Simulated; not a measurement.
# Tl3AsS3, PBEsol: a self-consistent calculation at fixed positions

Program: an electronic-structure code (development build), plane waves with its own PAW datasets. The cell is strained, with displaced atoms. It was generated, and needn't be a real material.

## Input

Lengths are in Å, energies in eV and positions fractional. Keys for the starting density, mixing and convergence are left out.

```yaml
crystal:
  lattice:
    - [6.17304, -0.011654, 0.007531]
    - [-1.699261, 5.961192, 0.001905]
    - [-1.677121, -2.235605, 5.494126]
  atoms:
    - { symbol: Tl, position: [0.984668, 0.988385, 0.584081] }
    - { symbol: Tl, position: [0.577554, 0.976401, 0.980171] }
    - { symbol: Tl, position: [0.009007, 0.6395, 0.004044] }
    - { symbol: As, position: [0.448606, 0.432575, 0.451144] }
    - { symbol: S, position: [0.425725, 0.396961, 0.052403] }
    - { symbol: S, position: [0.074759, 0.433005, 0.44902] }
    - { symbol: S, position: [0.435254, 0.077751, 0.406735] }
kpoints:
  mp_grid: { grid: [3, 3, 4], shift: [0.0, 0.0, 0.5] }
magnetization:
  spin_polarized: false
scf:
  occupations: { method: fermi_dirac, width: 0.0164 }
  lower_state_search: "off"
hamiltonian:
  pseudopotentials: { kind: paw }
  xc: pbesol
basis:
  ecutwfc: 420
```

## Result

- Free energy: -41356.1912 eV per cell, -5908.0273 eV per atom (its zero depends on the PAW datasets)
- Energy extrapolated to zero smearing: -41356.1912 eV per cell
- Valence electrons: 72
- k-points at the start of the run: 18
- Spin: not polarised

Electrons near each atom are the smooth valence density's integral over a sphere (radii in Å: Tl 1.40, As 1.40, S 1.32). The spheres may overlap, only waves up to 11 Å⁻¹ are summed, and the values aren't ionic charges.

| Atom | Electrons |
|---|---|
| Tl 1 | 11.14 |
| Tl 2 | 11.15 |
| Tl 3 | 11.13 |
| As 4 | 14.20 |
| S 5 | 5.17 |
| S 6 | 5.19 |
| S 7 | 5.37 |

Long-wave Fourier components of the smooth valence density, as its integral over the cell times exp(-iG·r), in electrons:

| h k l | d, Å | Re | Im |
|---|---|---|---|
| 0 1 0 | 5.519 | -1.75 | -2.02 |
| 1 0 0 | 5.502 | -5.10 | -4.95 |
| 0 0 1 | 5.498 | -4.55 | -3.25 |
| 1 -1 0 | 4.941 | 6.46 | -3.19 |
| 0 1 -1 | 4.933 | 7.51 | 4.19 |
| 1 0 -1 | 4.916 | 4.35 | -1.01 |
| 1 -1 1 | 3.677 | -24.9 | -0.20 |
| 1 -1 -1 | 3.673 | -20.7 | -2.10 |
| 1 1 -1 | 3.669 | -22.5 | 0.24 |
| 0 1 1 | 3.320 | -0.21 | 19.1 |
| 1 1 0 | 3.320 | -1.30 | 20.2 |
| 1 0 1 | 3.318 | -2.36 | 14.0 |
| 1 -2 0 | 2.955 | -8.98 | 12.9 |
| 0 2 -1 | 2.952 | -10.5 | -11.0 |

This state isn't known to be the ground state.
